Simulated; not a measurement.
# TeRh2Se4, PBEsol: a self-consistent calculation at fixed positions

Program: an electronic-structure code (development build), plane waves with its own PAW datasets. The cell is a known structure type with other elements put in, at an estimated volume. It was generated, and needn't be a real material.

## Input

Lengths are in Å, energies in eV and positions fractional. Keys for the starting density, mixing and convergence are left out.

```yaml
crystal:
  lattice:
    - [0.0, 3.850838, 0.0]
    - [6.629402, 0.0, 0.0]
    - [-3.091065, 1.925419, -5.717383]
  atoms:
    - { symbol: Te, position: [0.0, 0.0, 0.0] }
    - { symbol: Rh, position: [0.266, 0.712, 0.468], spin: 1, spin_axis: [-0.54498, 0.80795, 0.22408] }
    - { symbol: Rh, position: [0.734, 0.288, 0.532], spin: 1, spin_axis: [0.23913, 0.84795, -0.47308] }
    - { symbol: Se, position: [0.366, 0.981, 0.268] }
    - { symbol: Se, position: [0.634, 0.019, 0.732] }
    - { symbol: Se, position: [0.882, 0.455, 0.236] }
    - { symbol: Se, position: [0.118, 0.545, 0.764] }
kpoints:
  mp_grid: { grid: [5, 3, 3], shift: [0.5, 0.0, 0.0] }
magnetization:
  noncollinear: true
  spin_orbit: false
scf:
  occupations: { method: fermi_dirac, width: 0.0639 }
hamiltonian:
  pseudopotentials: { kind: paw }
  xc: pbesol
basis:
  ecutwfc: 420
```

## Result

- Free energy: -41275.5121 eV per cell, -5896.5017 eV per atom (its zero depends on the PAW datasets)
- Energy extrapolated to zero smearing: -41275.4809 eV per cell
- Valence electrons: 114
- k-points at the start of the run: 23
- Spin: spinor wavefunctions, with every site's spin moment under 0.01 μB

Electrons near each atom are the smooth valence density's integral over a sphere (radii in Å: Te 1.40, Rh 1.40, Se 1.40). The spheres may overlap, only waves up to 11 Å⁻¹ are summed, and the values aren't ionic charges.

| Atom | Electrons |
|---|---|
| Te 1 | 14.24 |
| Rh 2 | 16.18 |
| Rh 3 | 16.18 |
| Se 4 | 15.09 |
| Se 5 | 15.09 |
| Se 6 | 15.04 |
| Se 7 | 15.04 |

Long-wave Fourier components of the smooth valence density, as its integral over the cell times exp(-iG·r), in electrons:

| h k l | d, Å | Re | Im |
|---|---|---|---|
| 0 1 0 | 5.832 | 7.26 | 0.00 |
| 0 0 1 | 5.717 | -16.4 | 0.00 |
| 0 1 -1 | 5.637 | 13.3 | 0.00 |
| 1 0 0 | 3.650 | 9.99 | 0.00 |
| 1 0 1 | 3.650 | 9.99 | 0.00 |
| 0 1 1 | 3.361 | 11.8 | 0.00 |
| 1 1 0 | 3.329 | 7.86 | 0.00 |
| 1 -1 1 | 3.329 | 7.86 | 0.00 |
| 0 2 -1 | 3.312 | 13.8 | 0.00 |
| 0 1 -2 | 3.249 | 14.7 | 0.00 |
| 0 2 0 | 2.916 | 29.2 | 0.00 |
| 1 1 1 | 2.902 | -45.5 | 0.00 |
| 1 -1 0 | 2.902 | -45.5 | 0.00 |
| 0 0 2 | 2.859 | -13.3 | 0.00 |

This state isn't known to be the ground state.
